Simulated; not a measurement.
# GeCu2Se4Cd, PBE: a self-consistent calculation at fixed positions

Program: an electronic-structure code (development build), plane waves with its own PAW datasets. The cell is strained, with displaced atoms. It was generated, and needn't be a real material.

## Input

Lengths are in Å, energies in eV and positions fractional. Keys for the starting density, mixing and convergence are left out.

```yaml
crystal:
  lattice:
    - [0.050499, 5.789942, 0.060035]
    - [5.664693, 0.050499, 0.086394]
    - [2.774533, 2.8625, -5.430254]
  atoms:
    - { symbol: Ge, position: [0.488979, 0.498966, 0.002269] }
    - { symbol: Cu, position: [0.229607, 0.750024, 0.493791], spin: 1, spin_axis: [-0.58, 0.80331, 0.13523] }
    - { symbol: Cu, position: [0.760618, 0.218762, 0.503673], spin: 1, spin_axis: [0.52461, -0.546, -0.6532] }
    - { symbol: Se, position: [0.429084, 0.417205, 0.727006] }
    - { symbol: Se, position: [0.591492, 0.162713, 0.252297] }
    - { symbol: Se, position: [0.866447, 0.859941, 0.744395] }
    - { symbol: Se, position: [0.159465, 0.6268, 0.258797] }
    - { symbol: Cd, position: [0.988271, 0.011766, 0.993162] }
kpoints:
  mp_grid: { grid: [4, 4, 3], shift: [0.5, 0.5, 0.5] }
magnetization:
  noncollinear: true
  spin_orbit: false
scf:
  occupations: { method: fermi_dirac, width: 0.0564 }
hamiltonian:
  pseudopotentials: { kind: paw }
  xc: pbe
basis:
  ecutwfc: 420
```

## Result

- Free energy: -47677.8347 eV per cell, -5959.7293 eV per atom (its zero depends on the PAW datasets)
- Energy extrapolated to zero smearing: -47677.8347 eV per cell
- Valence electrons: 136
- k-points at the start of the run: 24
- Spin: spinor wavefunctions, with every site's spin moment under 0.01 μB

Electrons near each atom are the smooth valence density's integral over a sphere (radii in Å: Ge 1.40, Cu 1.40, Se 1.40, Cd 1.40). The spheres may overlap, only waves up to 11 Å⁻¹ are summed, and the values aren't ionic charges.

| Atom | Electrons |
|---|---|
| Ge 1 | 13.33 |
| Cu 2 | 18.80 |
| Cu 3 | 18.58 |
| Se 4 | 15.19 |
| Se 5 | 15.23 |
| Se 6 | 15.24 |
| Se 7 | 15.30 |
| Cd 8 | 18.75 |

Long-wave Fourier components of the smooth valence density, as its integral over the cell times exp(-iG·r), in electrons:

| h k l | d, Å | Re | Im |
|---|---|---|---|
| 0 0 1 | 5.501 | -8.65 | 0.18 |
| 1 0 0 | 5.166 | 1.10 | 0.74 |
| 0 1 0 | 5.097 | 2.83 | 0.86 |
| 1 0 1 | 5.080 | -6.59 | 3.22 |
| 0 1 1 | 4.974 | -1.04 | -1.05 |
| 1 1 1 | 4.083 | -4.46 | -3.82 |
| 1 -1 0 | 4.013 | -3.84 | 0.77 |
| 1 1 0 | 3.337 | 62.5 | 48.6 |
| 1 -1 1 | 3.253 | 50.6 | 45.7 |
| 1 -1 -1 | 3.231 | 53.6 | -44.0 |
| 1 1 2 | 3.223 | 48.2 | -38.0 |
| 1 0 -1 | 3.127 | 9.95 | -0.47 |
| 0 1 -1 | 3.121 | 6.28 | -1.47 |
| 1 0 2 | 3.070 | 14.2 | 4.33 |

This state isn't known to be the ground state.
